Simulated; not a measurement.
# Sr2CuO6Ti, r2SCAN: a self-consistent calculation at fixed positions

Program: an electronic-structure code (development build), plane waves with its own PAW datasets. The cell is a known structure type with other elements put in, at an estimated volume. It was generated, and needn't be a real material.

## Input

Lengths are in Å, energies in eV and positions fractional. Keys for the starting density, mixing and convergence are left out.

```yaml
crystal:
  lattice:
    - [0.0, 5.433652, 0.0]
    - [5.433652, 0.0, 0.0]
    - [2.716826, 2.716826, -4.211355]
  atoms:
    - { symbol: Sr, position: [0.75, 0.25, 0.5] }
    - { symbol: Sr, position: [0.25, 0.75, 0.5] }
    - { symbol: Cu, position: [0.0, 0.0, 0.0] }
    - { symbol: O, position: [0.276, 0.276, 0.448] }
    - { symbol: O, position: [0.724, 0.724, 0.552] }
    - { symbol: Ti, position: [0.5, 0.5, 0.0] }
    - { symbol: O, position: [0.213, 0.289, 0.0] }
    - { symbol: O, position: [0.289, 0.787, 0.0] }
    - { symbol: O, position: [0.787, 0.711, 0.0] }
    - { symbol: O, position: [0.711, 0.213, 0.0] }
kpoints:
  mp_grid: { grid: [4, 4, 4], shift: [0.0, 0.0, 0.5] }
magnetization:
  spin_polarized: false
scf:
  occupations: { method: fermi_dirac }
  lower_state_search: "off"
hamiltonian:
  pseudopotentials: { kind: paw }
  xc: r2scan
basis:
  ecutwfc: 500
```

## Result

- Free energy: -19665.6553 eV per cell, -1966.5655 eV per atom (its zero depends on the PAW datasets)
- Energy extrapolated to zero smearing: -19665.5694 eV per cell
- Valence electrons: 87
- k-points at the start of the run: 12
- Spin: not polarised

Electrons near each atom are the smooth valence density's integral over a sphere (radii in Å: Sr 1.40, Cu 1.40, O 0.95, Ti 1.40). The spheres may overlap, only waves up to 11 Å⁻¹ are summed, and the values aren't ionic charges.

| Atom | Electrons |
|---|---|
| Sr 1 | 8.00 |
| Sr 2 | 8.00 |
| Cu 3 | 18.96 |
| O 4 | 5.67 |
| O 5 | 5.67 |
| Ti 6 | 12.30 |
| O 7 | 5.67 |
| O 8 | 5.67 |
| O 9 | 5.67 |
| O 10 | 5.67 |

Long-wave Fourier components of the smooth valence density, as its integral over the cell times exp(-iG·r), in electrons:

| h k l | d, Å | Re | Im |
|---|---|---|---|
| 0 1 0 | 4.566 | 5.41 | 0.00 |
| 0 1 1 | 4.566 | 5.41 | 0.00 |
| 1 0 0 | 4.566 | 5.41 | 0.00 |
| 1 0 1 | 4.566 | 5.41 | 0.00 |
| 0 0 1 | 4.211 | 23.3 | 0.00 |
| 1 1 1 | 3.842 | 21.3 | 0.00 |
| 1 -1 0 | 3.842 | 21.3 | 0.00 |
| 1 1 0 | 2.838 | 20.2 | 0.00 |
| 1 1 2 | 2.838 | 20.2 | 0.00 |
| 1 -1 1 | 2.838 | 20.2 | 0.00 |
| 1 -1 -1 | 2.838 | 20.2 | 0.00 |
| 0 2 1 | 2.717 | 22.0 | 0.00 |
| 2 0 1 | 2.717 | 22.0 | 0.00 |
| 0 1 2 | 2.494 | 10.6 | 0.00 |

This state isn't known to be the ground state.
